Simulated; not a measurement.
# Mo4S8Al, a composed functional: a self-consistent calculation at fixed positions

Program: an electronic-structure code (development build), plane waves with its own PAW datasets. The cell is strained, with displaced atoms. It was generated, and needn't be a real material.

## Input

Lengths are in Å, energies in eV and positions fractional. Keys for the starting density, mixing and convergence are left out.

```yaml
crystal:
  lattice:
    - [7.022391, 0.048626, -0.004557]
    - [3.513688, 5.867026, 0.236604]
    - [3.481663, 2.182348, 5.568142]
  atoms:
    - { symbol: Mo, position: [0.452823, 0.335508, 0.41857] }
    - { symbol: S, position: [0.634464, 0.637605, 0.665861] }
    - { symbol: S, position: [0.599711, 0.639275, 0.137156] }
    - { symbol: S, position: [0.131882, 0.592381, 0.608298] }
    - { symbol: S, position: [0.661723, 0.054488, 0.634265] }
    - { symbol: Al, position: [0.048504, 0.967851, 0.931264] }
    - { symbol: S, position: [0.10268, 0.181085, 0.568377] }
    - { symbol: S, position: [0.676213, 0.144014, 0.082731] }
    - { symbol: S, position: [0.173024, 0.593068, 0.133023] }
    - { symbol: S, position: [0.129301, 0.124526, 0.134569] }
    - { symbol: Mo, position: [0.404035, 0.371782, 0.857723] }
    - { symbol: Mo, position: [0.841016, 0.410141, 0.421117] }
    - { symbol: Mo, position: [0.420273, 0.807436, 0.393006] }
kpoints:
  mp_grid: { grid: [3, 4, 4], shift: [0.5, 0.0, 0.0] }
magnetization:
  spin_polarized: false
scf:
  occupations: { method: fermi_dirac }
  lower_state_search: "off"
hamiltonian:
  pseudopotentials: { kind: paw }
  xc:
    exchange: { pbe: { weight: 1.0, kappa: 0.63, mu: 0.1519 } }
    correlation: pbe
basis:
  ecutwfc: 420
```

## Result

- Free energy: -27262.0428 eV per cell, -2097.0802 eV per atom (its zero depends on the PAW datasets)
- Energy extrapolated to zero smearing: -27261.9431 eV per cell
- Valence electrons: 107
- k-points at the start of the run: 26
- Spin: not polarised

Electrons near each atom are the smooth valence density's integral over a sphere (radii in Å: Mo 1.40, S 1.32, Al 1.40). The spheres may overlap, only waves up to 11 Å⁻¹ are summed, and the values aren't ionic charges.

| Atom | Electrons |
|---|---|
| Mo 1 | 13.25 |
| S 2 | 5.51 |
| S 3 | 5.79 |
| S 4 | 5.43 |
| S 5 | 5.65 |
| Al 6 | 2.97 |
| S 7 | 6.08 |
| S 8 | 5.50 |
| S 9 | 5.60 |
| S 10 | 5.33 |
| Mo 11 | 12.74 |
| Mo 12 | 13.17 |
| Mo 13 | 12.89 |

Long-wave Fourier components of the smooth valence density, as its integral over the cell times exp(-iG·r), in electrons:

| h k l | d, Å | Re | Im |
|---|---|---|---|
| 1 1 1 | 5.732 | -14.1 | 13.1 |
| 1 0 0 | 5.717 | -21.9 | -5.65 |
| 0 0 1 | 5.478 | -20.3 | -8.89 |
| 0 1 0 | 5.362 | -18.9 | -13.5 |
| 0 1 1 | 4.942 | 10.5 | 0.10 |
| 1 1 0 | 4.784 | 6.74 | -1.00 |
| 1 0 1 | 4.739 | 4.68 | -3.51 |
| 2 1 1 | 3.511 | 4.72 | 6.36 |
| 1 0 -1 | 3.464 | 2.19 | -4.07 |
| 1 1 2 | 3.454 | 2.38 | 2.91 |
| 1 2 1 | 3.412 | 1.06 | -6.42 |
| 1 -1 0 | 3.389 | 1.91 | 1.23 |
| 0 1 -1 | 3.240 | 1.49 | 0.83 |
| 1 2 2 | 2.986 | 6.21 | 14.0 |

This state isn't known to be the ground state.
